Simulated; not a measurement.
# TiF6K9, a composed functional: a self-consistent calculation at fixed positions

Program: an electronic-structure code (development build), plane waves with its own PAW datasets. The system is an isolated atom, molecule or cluster in a periodic box.

## Input

Lengths are in Å, energies in eV and positions fractional. Keys for the starting density, mixing and convergence are left out.

```yaml
crystal:
  lattice:
    - [15.288047, 0.0, 0.0]
    - [0.0, 15.312214, 0.0]
    - [0.0, 0.0, 16.687189]
  atoms:
    - { symbol: Ti, position: [0.482480248, 0.498956834, 0.499310213] }
    - { symbol: F, position: [0.427597203, 0.586975269, 0.558150272] }
    - { symbol: F, position: [0.50629344, 0.445965192, 0.594444741] }
    - { symbol: F, position: [0.536572061, 0.414898304, 0.441650598] }
    - { symbol: F, position: [0.380331502, 0.439301535, 0.489641608] }
    - { symbol: F, position: [0.456535722, 0.556455879, 0.406956045] }
    - { symbol: F, position: [0.583462712, 0.559687214, 0.509164255] }
    - { symbol: K, position: [0.34604193, 0.473783975, 0.658057956] }
    - { symbol: K, position: [0.554064088, 0.405950554, 0.740749629] }
    - { symbol: K, position: [0.679490136, 0.421705822, 0.5585405] }
    - { symbol: K, position: [0.717023378, 0.652524164, 0.558862607] }
    - { symbol: K, position: [0.509512211, 0.717469989, 0.47762022] }
    - { symbol: K, position: [0.282976622, 0.578231638, 0.439640693] }
    - { symbol: K, position: [0.409872334, 0.593663334, 0.259250371] }
    - { symbol: K, position: [0.454621078, 0.282530011, 0.518548653] }
    - { symbol: K, position: [0.618003265, 0.526338735, 0.337932109] }
kpoints:
  mp_grid: { grid: [1, 1, 1], shift: [0.0, 0.0, 0.0] }
magnetization:
  spin_polarized: false
scf:
  occupations: { method: gaussian, width: 0.1301 }
  lower_state_search: "off"
hamiltonian:
  pseudopotentials: { kind: paw }
  xc: { exchange: { rpw86: 0.33, rpbe: 0.67 }, correlation: lyp }
basis:
  ecutwfc: 420
```

## Result

- Free energy: -21328.1072 eV per cell, -1333.0067 eV per atom (its zero depends on the PAW datasets)
- Energy extrapolated to zero smearing: -21328.0298 eV per cell
- Valence electrons: 135
- k-points at the start of the run: 1
- Spin: not polarised

Electrons near each atom are the smooth valence density's integral over a sphere (radii in Å: Ti 1.40, F 0.96, K 1.40). The spheres may overlap, only waves up to 11 Å⁻¹ are summed, and the values aren't ionic charges.

| Atom | Electrons |
|---|---|
| Ti 1 | 13.28 |
| F 2 | 6.75 |
| F 3 | 6.78 |
| F 4 | 6.77 |
| F 5 | 6.76 |
| F 6 | 6.78 |
| F 7 | 6.79 |
| K 8 | 7.81 |
| K 9 | 7.81 |
| K 10 | 7.83 |
| K 11 | 7.82 |
| K 12 | 7.81 |
| K 13 | 7.81 |
| K 14 | 7.82 |
| K 15 | 7.80 |
| K 16 | 7.81 |

Long-wave Fourier components of the smooth valence density, as its integral over the cell times exp(-iG·r), in electrons:

| h k l | d, Å | Re | Im |
|---|---|---|---|
| 0 0 1 | 16.687 | -102 | 2.69 |
| 0 1 0 | 15.312 | -105 | 7.22 |
| 1 0 0 | 15.288 | -100 | -2.72 |
| 0 1 1 | 11.282 | 91.9 | -7.94 |
| 0 1 -1 | 11.282 | 63.5 | -5.03 |
| 1 0 1 | 11.273 | 70.2 | 0.13 |
| 1 0 -1 | 11.273 | 80.6 | 1.32 |
| 1 1 0 | 10.819 | 77.6 | 3.31 |
| 1 -1 0 | 10.819 | 77.8 | 4.69 |
| 1 1 1 | 9.078 | -63.3 | -4.70 |
| 1 1 -1 | 9.078 | -44.2 | 2.34 |
| 1 -1 1 | 9.078 | -45.4 | 0.98 |
| 1 -1 -1 | 9.078 | -74.4 | -7.13 |
| 0 0 2 | 8.344 | 50.2 | -4.97 |

This state isn't known to be the ground state.
